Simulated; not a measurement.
# Ru3LuB2ErMg, a composed functional +U: a self-consistent calculation at fixed positions

Program: an electronic-structure code (development build), plane waves with its own PAW datasets. The cell is a stack of two films. It was generated, and needn't be a real material.

## Input

Lengths are in Å, energies in eV and positions fractional. Keys for the starting density, mixing and convergence are left out.

```yaml
crystal:
  lattice:
    - [3.522397, -0.021986, 0.000314]
    - [-0.034902, 5.455553, 0.044379]
    - [0.000723, 0.06439, 8.033108]
  atoms:
    - { symbol: Ru, position: [0.556314, 0.574823, 0.374586] }
    - { symbol: Ru, position: [0.651603, 0.330653, 0.09086] }
    - { symbol: Ru, position: [0.613277, 0.114755, 0.386235] }
    - { symbol: Lu, position: [0.125048, 0.857568, 0.098227] }
    - { symbol: B, position: [0.165441, 0.373976, 0.252072] }
    - { symbol: B, position: [0.082495, 0.773009, 0.427624] }
    - { symbol: Er, position: [0.476677, 0.855946, 0.728253] }
    - { symbol: Mg, position: [0.966837, 0.398452, 0.742154] }
kpoints:
  mp_grid: { grid: [5, 4, 3], shift: [0.5, 0.0, 0.0] }
magnetization:
  spin_polarized: false
scf:
  occupations: { method: fermi_dirac }
hamiltonian:
  pseudopotentials: { kind: paw }
  xc: { exchange: r2scan, correlation: pbesol }
  hubbard:
    projectors: all-electron-ortho-atomic
    sites:
      - { species: Er, l: f, u_eff: 2.13 }
      - { species: Ru, l: d, u_eff: 1.54 }
basis:
  ecutwfc: 500
```

## Result

- Free energy: -46794.0583 eV per cell, -5849.2573 eV per atom (its zero depends on the PAW datasets)
- Energy extrapolated to zero smearing: -46793.9348 eV per cell
- Valence electrons: 111
- k-points at the start of the run: 31
- Spin: not polarised

Electrons near each atom are the smooth valence density's integral over a sphere (radii in Å: Ru 1.40, Lu 1.40, B 1.15, Er 1.40, Mg 1.40). The spheres may overlap, only waves up to 11 Å⁻¹ are summed, and the values aren't ionic charges.

| Atom | Electrons |
|---|---|
| Ru 1 | 15.56 |
| Ru 2 | 15.14 |
| Ru 3 | 15.05 |
| Lu 4 | 22.75 |
| B 5 | 2.93 |
| B 6 | 2.75 |
| Er 7 | 20.01 |
| Mg 8 | 8.79 |

Eigenvalues of the Hubbard occupation matrices (for one spin):

- Ru 1 4d: 0.67 0.69 0.73 0.76 0.79
- Ru 2 4d: 0.64 0.66 0.76 0.80 0.86
- Ru 3 4d: 0.65 0.68 0.71 0.75 0.88
- Er 7 4f: 0.00 0.95 0.96 0.97 0.99 1.00 1.00

Long-wave Fourier components of the smooth valence density, as its integral over the cell times exp(-iG·r), in electrons:

| h k l | d, Å | Re | Im |
|---|---|---|---|
| 0 0 1 | 8.032 | 4.20 | -16.2 |
| 0 1 0 | 5.455 | 8.42 | 12.6 |
| 0 1 1 | 4.547 | -2.99 | 5.65 |
| 0 1 -1 | 4.479 | 12.2 | -0.71 |
| 0 0 2 | 4.016 | -11.8 | -9.46 |
| 1 0 0 | 3.522 | -18.0 | 3.81 |
| 0 1 2 | 3.259 | 9.36 | -14.9 |
| 1 0 1 | 3.226 | 21.7 | -11.0 |
| 1 0 -1 | 3.225 | 15.4 | -8.60 |
| 0 1 -2 | 3.209 | -7.96 | 3.86 |
| 1 -1 0 | 2.976 | -23.1 | -11.5 |
| 1 1 0 | 2.942 | 19.2 | -10.9 |
| 1 -1 -1 | 2.799 | 22.6 | -7.67 |
| 1 -1 1 | 2.783 | -26.8 | -34.8 |

This state isn't known to be the ground state.
